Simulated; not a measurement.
# Li2Cl2Te2, PBEsol with spin-orbit coupling: a self-consistent calculation at fixed positions

Program: an electronic-structure code (development build), plane waves with its own PAW datasets. The cell is a known structure type with other elements put in, then strained and with its atoms displaced. It was generated, and needn't be a real material.

## Input

Lengths are in Å, energies in eV and positions fractional. Keys for the starting density, mixing and convergence are left out.

```yaml
crystal:
  lattice:
    - [4.114578, -0.037599, 0.041141]
    - [-0.037599, 4.137129, -0.014183]
    - [0.072033, -0.024833, 7.275398]
  atoms:
    - { symbol: Li, position: [0.233046, 0.238308, 0.187893] }
    - { symbol: Li, position: [0.758231, 0.772495, 0.808615] }
    - { symbol: Cl, position: [0.257672, 0.253322, 0.640824] }
    - { symbol: Cl, position: [0.721403, 0.75768, 0.348613] }
    - { symbol: Te, position: [0.755314, 0.2487, 0.013382] }
    - { symbol: Te, position: [0.253339, 0.733463, 0.985954] }
kpoints:
  mp_grid: { grid: [5, 4, 3], shift: [0.0, 0.5, 0.5] }
magnetization:
  noncollinear: true
  spin_orbit: true
scf:
  occupations: { method: fermi_dirac, width: 0.0206 }
hamiltonian:
  pseudopotentials: { kind: paw_fr }
  xc: pbesol
basis:
  ecutwfc: 420
```

## Result

- Free energy: -16337.2880 eV per cell, -2722.8813 eV per atom (its zero depends on the PAW datasets)
- Energy extrapolated to zero smearing: -16337.2854 eV per cell
- Valence electrons: 52
- k-points at the start of the run: 30
- Spin: spinor wavefunctions, with every site's spin moment under 0.01 μB

Electrons near each atom are the smooth valence density's integral over a sphere (radii in Å: Li 1.40, Cl 1.28, Te 1.40). The spheres may overlap, only waves up to 11 Å⁻¹ are summed, and the values aren't ionic charges.

| Atom | Electrons |
|---|---|
| Li 1 | 3.20 |
| Li 2 | 3.17 |
| Cl 3 | 6.10 |
| Cl 4 | 6.10 |
| Te 5 | 14.26 |
| Te 6 | 14.26 |

Long-wave Fourier components of the smooth valence density, as its integral over the cell times exp(-iG·r), in electrons:

| h k l | d, Å | Re | Im |
|---|---|---|---|
| 0 0 1 | 7.274 | 22.7 | -0.17 |
| 0 1 0 | 4.136 | -0.50 | -0.09 |
| 1 0 0 | 4.114 | -0.62 | -0.08 |
| 0 0 2 | 3.637 | 16.2 | -0.14 |
| 1 0 1 | 3.611 | 5.91 | 0.55 |
| 0 1 -1 | 3.606 | -2.35 | 0.34 |
| 0 1 1 | 3.586 | 0.51 | -0.08 |
| 1 0 -1 | 3.551 | -4.13 | -0.08 |
| 1 -1 0 | 2.944 | -8.10 | 2.44 |
| 1 1 0 | 2.891 | 8.08 | 0.34 |
| 1 0 2 | 2.752 | -5.31 | -0.97 |
| 1 -1 1 | 2.747 | -18.9 | 1.10 |
| 0 1 -2 | 2.740 | 10.2 | -0.63 |
| 0 1 2 | 2.723 | -12.4 | -0.35 |

This state isn't known to be the ground state.
